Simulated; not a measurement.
# O8As4Rb4, revPBE: a self-consistent calculation at fixed positions

Program: an electronic-structure code (development build), plane waves with its own PAW datasets. The cell matches entry 7222741 of the Crystallography Open Database, at 1.015 times its volume per atom.

## Input

Lengths are in Å, energies in eV and positions fractional. Keys for the starting density, mixing and convergence are left out.

```yaml
crystal:
  lattice:
    - [7.33339963, 0.0, 0.0]
    - [0.0, 7.79066931, 0.0]
    - [0.0, 0.0, 5.4379917]
  atoms:
    - { symbol: O, position: [0.267, 0.0455, 0.25] }
    - { symbol: O, position: [0.733, 0.9545, 0.75] }
    - { symbol: O, position: [0.267, 0.4545, 0.75] }
    - { symbol: O, position: [0.733, 0.5455, 0.25] }
    - { symbol: As, position: [0.1463, 0.8635, 0.25] }
    - { symbol: As, position: [0.8537, 0.1365, 0.75] }
    - { symbol: As, position: [0.1463, 0.6365, 0.75] }
    - { symbol: As, position: [0.8537, 0.3635, 0.25] }
    - { symbol: Rb, position: [0.3615, 0.3967, 0.25] }
    - { symbol: Rb, position: [0.6385, 0.6033, 0.75] }
    - { symbol: Rb, position: [0.3615, 0.1033, 0.75] }
    - { symbol: Rb, position: [0.6385, 0.8967, 0.25] }
    - { symbol: O, position: [0.266, 0.75, 0.0] }
    - { symbol: O, position: [0.734, 0.25, 0.5] }
    - { symbol: O, position: [0.734, 0.25, 0.0] }
    - { symbol: O, position: [0.266, 0.75, 0.5] }
kpoints:
  mp_grid: { grid: [3, 3, 4], shift: [0.0, 0.5, 0.0] }
magnetization:
  spin_polarized: false
scf:
  occupations: { method: fermi_dirac }
hamiltonian:
  pseudopotentials: { kind: paw }
  xc: revpbe
basis:
  ecutwfc: 420
```

## Result

- Free energy: -37083.4780 eV per cell, -2317.7174 eV per atom (its zero depends on the PAW datasets)
- Energy extrapolated to zero smearing: -37083.4780 eV per cell
- Valence electrons: 144
- k-points at the start of the run: 12
- Spin: not polarised

Electrons near each atom are the smooth valence density's integral over a sphere (radii in Å: O 0.95, As 1.40, Rb 1.40). The spheres may overlap, only waves up to 11 Å⁻¹ are summed, and the values aren't ionic charges.

| Atom | Electrons |
|---|---|
| O 1 | 5.78 |
| O 2 | 5.78 |
| O 3 | 5.78 |
| O 4 | 5.78 |
| As 5 | 15.33 |
| As 6 | 15.33 |
| As 7 | 15.33 |
| As 8 | 15.33 |
| Rb 9 | 7.50 |
| Rb 10 | 7.50 |
| Rb 11 | 7.50 |
| Rb 12 | 7.50 |
| O 13 | 5.77 |
| O 14 | 5.77 |
| O 15 | 5.77 |
| O 16 | 5.77 |

Long-wave Fourier components of the smooth valence density, as its integral over the cell times exp(-iG·r), in electrons:

| h k l | d, Å | Re | Im |
|---|---|---|---|
| 1 0 0 | 7.333 | 8.80 | 0.00 |
| 1 1 0 | 5.340 | 33.8 | 0.00 |
| 1 -1 0 | 5.340 | -33.8 | 0.00 |
| 0 2 0 | 3.895 | -3.69 | 0.00 |
| 1 1 1 | 3.810 | -29.9 | 0.00 |
| 1 1 -1 | 3.810 | 29.9 | 0.00 |
| 1 -1 1 | 3.810 | -29.9 | 0.00 |
| 1 -1 -1 | 3.810 | 29.9 | 0.00 |
| 2 0 0 | 3.667 | -54.0 | 0.00 |
| 1 2 0 | 3.440 | -7.26 | 0.00 |
| 1 -2 0 | 3.440 | -7.26 | 0.00 |
| 2 1 0 | 3.318 | 39.0 | 0.00 |
| 2 -1 0 | 3.318 | -39.0 | 0.00 |
| 0 2 1 | 3.167 | 47.6 | 0.00 |

This state isn't known to be the ground state.
